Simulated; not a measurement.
# SrO5GeTe, a composed functional: a self-consistent calculation at fixed positions

Program: an electronic-structure code (development build), plane waves with its own PAW datasets. The cell is a crystal's, with a point defect. It was generated, and needn't be a real material.

## Input

Lengths are in Å, energies in eV and positions fractional. Keys for the starting density, mixing and convergence are left out.

```yaml
crystal:
  lattice:
    - [2.626558, 4.473998, 0.053888]
    - [-2.364611, 4.322763, 0.0311]
    - [0.02431, 0.052345, 5.454365]
  atoms:
    - { symbol: Sr, position: [0.980853, 0.026142, 0.989722] }
    - { symbol: O, position: [0.407705, 0.597293, 0.332242] }
    - { symbol: O, position: [0.989793, 0.384295, 0.307457] }
    - { symbol: O, position: [0.621639, 0.999917, 0.313144] }
    - { symbol: O, position: [0.997276, 0.636709, 0.710669] }
    - { symbol: O, position: [0.610045, 0.408051, 0.693881] }
    - { symbol: Ge, position: [0.667772, 0.686745, 0.50763] }
    - { symbol: Te, position: [0.328748, 0.345373, 0.524197] }
kpoints:
  mp_grid: { grid: [4, 4, 4], shift: [0.0, 0.0, 0.0] }
magnetization:
  spin_polarized: false
scf:
  occupations: { method: tetrahedron }
  lower_state_search: "off"
hamiltonian:
  pseudopotentials: { kind: paw }
  xc: { exchange: slater, correlation: pbe }
basis:
  ecutwfc: 420
```

## Result

- Free energy: -17086.8622 eV per cell, -2135.8578 eV per atom (its zero depends on the PAW datasets)
- Valence electrons: 70
- k-points at the start of the run: 36
- Spin: not polarised

Electrons near each atom are the smooth valence density's integral over a sphere (radii in Å: Sr 1.40, O 0.95, Ge 1.40, Te 1.40). The spheres may overlap, only waves up to 11 Å⁻¹ are summed, and the values aren't ionic charges.

| Atom | Electrons |
|---|---|
| Sr 1 | 8.00 |
| O 2 | 5.81 |
| O 3 | 5.65 |
| O 4 | 5.76 |
| O 5 | 5.75 |
| O 6 | 5.78 |
| Ge 7 | 14.51 |
| Te 8 | 15.42 |

Long-wave Fourier components of the smooth valence density, as its integral over the cell times exp(-iG·r), in electrons:

| h k l | d, Å | Re | Im |
|---|---|---|---|
| 0 0 1 | 5.454 | -27.6 | -1.57 |
| 1 0 0 | 4.451 | -6.37 | 4.74 |
| 1 1 0 | 4.392 | -6.31 | 4.35 |
| 0 1 0 | 4.228 | -15.2 | 0.17 |
| 1 0 1 | 3.477 | 16.0 | 2.28 |
| 1 1 1 | 3.453 | 11.3 | 1.05 |
| 1 0 -1 | 3.420 | 17.8 | -3.14 |
| 1 1 -1 | 3.389 | 19.6 | -4.55 |
| 0 1 1 | 3.345 | 17.2 | -7.19 |
| 0 1 -1 | 3.338 | 18.5 | 3.02 |
| 0 0 2 | 2.727 | 6.07 | 1.64 |
| 2 1 0 | 2.593 | 9.22 | -4.23 |
| 1 -1 0 | 2.492 | 13.9 | 4.73 |
| 1 2 0 | 2.461 | 9.55 | -0.48 |

This state isn't known to be the ground state.
